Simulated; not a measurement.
# H2Ni2Tb2, PBE: a self-consistent calculation at fixed positions

Program: an electronic-structure code (development build), plane waves with its own PAW datasets. The cell is a known structure type with other elements put in, then strained and with its atoms displaced. It was generated, and needn't be a real material.

## Input

Lengths are in Å, energies in eV and positions fractional. Keys for the starting density, mixing and convergence are left out.

```yaml
crystal:
  lattice:
    - [3.727203, -0.026791, 0.064893]
    - [1.904631, -5.619563, 0.085948]
    - [-0.078307, 0.042156, -4.257255]
  atoms:
    - { symbol: H, position: [0.209299, 0.566891, 0.755459] }
    - { symbol: H, position: [0.790544, 0.428128, 0.255618] }
    - { symbol: Ni, position: [0.562922, 0.852317, 0.74744] }
    - { symbol: Ni, position: [0.444666, 0.129093, 0.248622] }
    - { symbol: Tb, position: [0.855315, 0.281739, 0.754425] }
    - { symbol: Tb, position: [0.144296, 0.717432, 0.265015] }
kpoints:
  mp_grid: { grid: [5, 3, 4], shift: [0.0, 0.5, 0.5] }
magnetization:
  spin_polarized: false
scf:
  occupations: { method: fermi_dirac }
  lower_state_search: "off"
hamiltonian:
  pseudopotentials: { kind: paw }
  xc: pbe
basis:
  ecutwfc: 420
```

## Result

- Free energy: -31590.4651 eV per cell, -5265.0775 eV per atom (its zero depends on the PAW datasets)
- Energy extrapolated to zero smearing: -31589.6343 eV per cell
- Valence electrons: 76
- k-points at the start of the run: 30
- Spin: not polarised

Electrons near each atom are the smooth valence density's integral over a sphere (radii in Å: H 0.66, Ni 1.38, Tb 1.40). The spheres may overlap, only waves up to 11 Å⁻¹ are summed, and the values aren't ionic charges.

| Atom | Electrons |
|---|---|
| H 1 | 0.63 |
| H 2 | 0.63 |
| Ni 3 | 17.48 |
| Ni 4 | 17.47 |
| Tb 5 | 16.87 |
| Tb 6 | 16.89 |

Long-wave Fourier components of the smooth valence density, as its integral over the cell times exp(-iG·r), in electrons:

| h k l | d, Å | Re | Im |
|---|---|---|---|
| 0 1 0 | 5.605 | 13.2 | 1.20 |
| 0 0 1 | 4.255 | -1.08 | 0.05 |
| 1 1 0 | 3.550 | -8.54 | -0.83 |
| 1 0 0 | 3.520 | -10.9 | 0.67 |
| 0 1 -1 | 3.420 | -2.18 | -0.55 |
| 0 1 1 | 3.358 | 2.28 | -3.00 |
| 0 2 0 | 2.803 | -23.7 | -0.59 |
| 1 1 -1 | 2.781 | -28.2 | -1.32 |
| 1 0 -1 | 2.750 | 24.8 | 0.64 |
| 1 0 1 | 2.676 | -25.0 | 1.09 |
| 1 1 1 | 2.674 | 26.6 | -0.29 |
| 1 2 0 | 2.657 | -24.4 | -0.62 |
| 1 -1 0 | 2.620 | -27.7 | 0.71 |
| 0 2 -1 | 2.361 | 30.3 | 2.91 |

This state isn't known to be the ground state.
